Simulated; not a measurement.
# TbRu3B2, r2SCAN: a self-consistent calculation at fixed positions

Program: an electronic-structure code (development build), plane waves with its own PAW datasets. The cell is strained, with displaced atoms. It was generated, and needn't be a real material.

## Input

Lengths are in Å, energies in eV and positions fractional. Keys for the starting density, mixing and convergence are left out.

```yaml
crystal:
  lattice:
    - [5.549098, -0.068869, -0.00988]
    - [-2.834191, 4.787941, 0.002793]
    - [-0.005412, -0.001358, 3.045241]
  atoms:
    - { symbol: Tb, position: [0.066784, 0.060821, 0.993534] }
    - { symbol: Ru, position: [0.528021, 0.033629, 0.54736] }
    - { symbol: Ru, position: [0.483206, 0.472047, 0.508093] }
    - { symbol: Ru, position: [0.958416, 0.452794, 0.472569] }
    - { symbol: B, position: [0.405924, 0.714505, 0.986847] }
    - { symbol: B, position: [0.67801, 0.335937, 0.923652] }
kpoints:
  mp_grid: { grid: [4, 4, 6], shift: [0.0, 0.0, 0.5] }
magnetization:
  spin_polarized: false
scf:
  occupations: { method: fermi_dirac }
  lower_state_search: standard
hamiltonian:
  pseudopotentials: { kind: paw }
  xc: r2scan
basis:
  ecutwfc: 500
```

## Result

- Free energy: -27936.5219 eV per cell, -4656.0870 eV per atom (its zero depends on the PAW datasets)
- Energy extrapolated to zero smearing: -27936.4404 eV per cell
- Valence electrons: 73
- k-points at the start of the run: 48
- Spin: not polarised

Electrons near each atom are the smooth valence density's integral over a sphere (radii in Å: Tb 1.40, Ru 1.40, B 1.15). The spheres may overlap, only waves up to 11 Å⁻¹ are summed, and the values aren't ionic charges.

| Atom | Electrons |
|---|---|
| Tb 1 | 17.02 |
| Ru 2 | 15.94 |
| Ru 3 | 15.64 |
| Ru 4 | 15.67 |
| B 5 | 2.92 |
| B 6 | 3.86 |

Long-wave Fourier components of the smooth valence density, as the integral over the cell of the density times exp(-iG·r), in electrons:

| h k l | d, Å | Re | Im |
|---|---|---|---|
| 1 -1 0 | 4.844 | 0.18 | -1.31 |
| 0 1 0 | 4.752 | -0.09 | -14.2 |
| 1 0 0 | 4.740 | -2.08 | -1.16 |
| 0 0 1 | 3.045 | -14.4 | 3.09 |
| 1 -2 0 | 2.781 | 3.59 | 0.89 |
| 2 -1 0 | 2.774 | 2.97 | -9.34 |
| 1 1 0 | 2.722 | 2.12 | -7.56 |
| 1 -1 -1 | 2.581 | 16.5 | 0.91 |
| 1 -1 1 | 2.575 | 17.6 | -0.20 |
| 1 0 -1 | 2.566 | 16.3 | -2.30 |
| 0 1 -1 | 2.565 | 16.1 | -1.47 |
| 0 1 1 | 2.563 | 17.5 | 5.30 |
| 1 0 1 | 2.558 | 15.7 | -10.5 |
| 2 -2 0 | 2.422 | 31.3 | -1.45 |

This state isn't known to be the ground state. Spin polarisation was switched off, and a magnetic state may lie much lower.
